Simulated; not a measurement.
# Ce2B2Zn, HSE06: a self-consistent calculation at fixed positions

Program: an electronic-structure code (development build), plane waves with its own PAW datasets. The cell is a known structure type with other elements put in, at an estimated volume. It was generated, and needn't be a real material.

## Input

Lengths are in Å, energies in eV and positions fractional. Keys for the starting density, mixing and convergence are left out.

```yaml
crystal:
  lattice:
    - [0.0, 3.507053, 0.0]
    - [3.507053, 0.0, 0.0]
    - [1.753527, 1.753527, -7.468836]
  atoms:
    - { symbol: Ce, position: [0.37347, 0.37347, 0.25306] }
    - { symbol: Ce, position: [0.62653, 0.62653, 0.74694] }
    - { symbol: B, position: [0.75, 0.25, 0.5] }
    - { symbol: B, position: [0.25, 0.75, 0.5] }
    - { symbol: Zn, position: [0.0, 0.0, 0.0] }
kpoints:
  mp_grid: { grid: [3, 3, 2], shift: [0, 0, 0] }
magnetization:
  spin_polarized: false
scf:
  occupations: { method: fermi_dirac }
hamiltonian:
  pseudopotentials: { kind: paw }
  xc: hse06
basis:
  ecutwfc: 420
```

## Result

The hybrid ran on the mesh above. Its free energy and density were then corrected to a 5×5×3 mesh, by adding the change that a PBE run showed between the two meshes.

- Free energy: -16785.2675 eV per cell, -3357.0535 eV per atom (its zero depends on the PAW datasets)
- Valence electrons: 42
- k-points at the start of the run: 8
- Spin: not polarised

Electrons near each atom are the smooth valence density's integral over a sphere (radii in Å: Ce 1.40, B 1.15, Zn 1.40). The spheres may overlap, only waves up to 11 Å⁻¹ are summed, and the values aren't ionic charges.

| Atom | Electrons |
|---|---|
| Ce 1 | 9.45 |
| Ce 2 | 9.45 |
| B 3 | 2.57 |
| B 4 | 2.57 |
| Zn 5 | 11.31 |

Long-wave Fourier components of the smooth valence density, as its integral over the cell times exp(-iG·r), in electrons:

| h k l | d, Å | Re | Im |
|---|---|---|---|
| 0 0 1 | 7.469 | 5.42 | 0.00 |
| 0 0 2 | 3.734 | 0.76 | 0.00 |
| 0 1 0 | 3.414 | 1.42 | 0.00 |
| 0 1 1 | 3.414 | 1.42 | 0.00 |
| 1 0 0 | 3.414 | 1.42 | 0.00 |
| 1 0 1 | 3.414 | 1.42 | 0.00 |
| 0 1 2 | 2.867 | 14.2 | 0.00 |
| 0 1 -1 | 2.867 | 14.2 | 0.00 |
| 1 0 2 | 2.867 | 14.2 | 0.00 |
| 1 0 -1 | 2.867 | 14.2 | 0.00 |
| 0 0 3 | 2.490 | 6.52 | 0.00 |
| 1 1 1 | 2.480 | 11.5 | 0.00 |
| 1 -1 0 | 2.480 | 11.5 | 0.00 |
| 1 1 0 | 2.353 | 8.70 | 0.00 |

This state isn't known to be the ground state.
